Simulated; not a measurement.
# Bi2Na2F12, a composed functional: a self-consistent calculation at fixed positions

Program: an electronic-structure code (development build), plane waves with its own PAW datasets. The cell is a slab in vacuum. It was generated, and needn't be a real material.

## Input

Lengths are in Å, energies in eV and positions fractional. Keys for the starting density, mixing and convergence are left out.

```yaml
crystal:
  lattice:
    - [6.02877, 0.0, 0.0]
    - [-2.732261, -4.857462, 0.0]
    - [0.0, 0.0, 18.892361]
  atoms:
    - { symbol: Bi, position: [0.858489, 0.307806, 0.173318] }
    - { symbol: Bi, position: [0.548538, 0.650775, 0.412274] }
    - { symbol: Na, position: [0.403613, 0.519129, 0.044513] }
    - { symbol: Na, position: [0.181064, 0.908809, 0.280524] }
    - { symbol: F, position: [0.206946, 0.862322, 0.020392] }
    - { symbol: F, position: [0.950873, 0.195574, 0.261653] }
    - { symbol: F, position: [0.04856, 0.666696, 0.158422] }
    - { symbol: F, position: [0.799109, 0.065904, 0.409739] }
    - { symbol: F, position: [0.11245, 0.21553, 0.128501] }
    - { symbol: F, position: [0.859615, 0.563979, 0.366057] }
    - { symbol: F, position: [0.653022, 0.284111, 0.068154] }
    - { symbol: F, position: [0.433439, 0.685471, 0.311996] }
    - { symbol: F, position: [0.598675, 0.896093, 0.175261] }
    - { symbol: F, position: [0.377036, 0.25381, 0.411963] }
    - { symbol: F, position: [0.559223, 0.351449, 0.230016] }
    - { symbol: F, position: [0.338762, 0.73199, 0.460947] }
kpoints:
  mp_grid: { grid: [4, 4, 1], shift: [0.0, 0.5, 0.0] }
magnetization:
  spin_polarized: true
scf:
  occupations: { method: fermi_dirac }
hamiltonian:
  pseudopotentials: { kind: paw }
  xc:
    exchange: { pbe: { weight: 1.0, kappa: 1.071, mu: 0.2379 } }
    correlation: { pbe: 1.0 }
basis:
  ecutwfc: 420
```

## Result

- Free energy: -37583.6982 eV per cell, -2348.9811 eV per atom (its zero depends on the PAW datasets)
- Energy extrapolated to zero smearing: -37583.6084 eV per cell
- Valence electrons: 132
- k-points at the start of the run: 8
- Spin: collinear
- Total spin moment of the cell: about 0.5 μB

Electrons near each atom are the smooth valence density's integral over a sphere (radii in Å: Bi 1.40, Na 1.40, F 0.96). The spheres may overlap, only waves up to 11 Å⁻¹ are summed, and the values aren't ionic charges. The spin moments are the program's own, from other spheres that don't overlap.

| Atom | Electrons | Spin moment, μB |
|---|---|---|
| Bi 1 | 13.44 | 0.00 |
| Bi 2 | 13.40 | 0.00 |
| Na 3 | 8.10 | 0.00 |
| Na 4 | 8.12 | 0.00 |
| F 5 | 6.47 | 0.47 |
| F 6 | 6.71 | 0.00 |
| F 7 | 6.82 | 0.00 |
| F 8 | 6.63 | 0.00 |
| F 9 | 6.69 | 0.00 |
| F 10 | 6.58 | 0.00 |
| F 11 | 6.60 | 0.03 |
| F 12 | 6.68 | 0.00 |
| F 13 | 6.66 | 0.00 |
| F 14 | 6.70 | 0.00 |
| F 15 | 6.62 | 0.00 |
| F 16 | 6.80 | 0.00 |

Long-wave Fourier components of the smooth valence density, as its integral over the cell times exp(-iG·r), in electrons:

| h k l | d, Å | Re | Im |
|---|---|---|---|
| 0 0 1 | 18.892 | 0.71 | -87.3 |
| 0 0 2 | 9.446 | -5.37 | 0.66 |
| 0 0 3 | 6.298 | -4.20 | -29.6 |
| 1 0 0 | 5.255 | -10.8 | 0.38 |
| 1 0 1 | 5.062 | 19.0 | -3.81 |
| 1 0 -1 | 5.062 | 5.38 | -3.45 |
| 1 -1 0 | 4.989 | -7.79 | 9.44 |
| 0 1 0 | 4.857 | -10.2 | -0.06 |
| 1 -1 1 | 4.823 | -4.94 | -2.41 |
| 1 -1 -1 | 4.823 | -17.1 | -16.2 |
| 0 0 4 | 4.723 | -8.14 | 17.3 |
| 0 1 1 | 4.705 | -5.74 | -9.88 |
| 0 1 -1 | 4.705 | 5.29 | -20.2 |
| 1 0 2 | 4.592 | -15.6 | -26.9 |

This state isn't known to be the ground state.
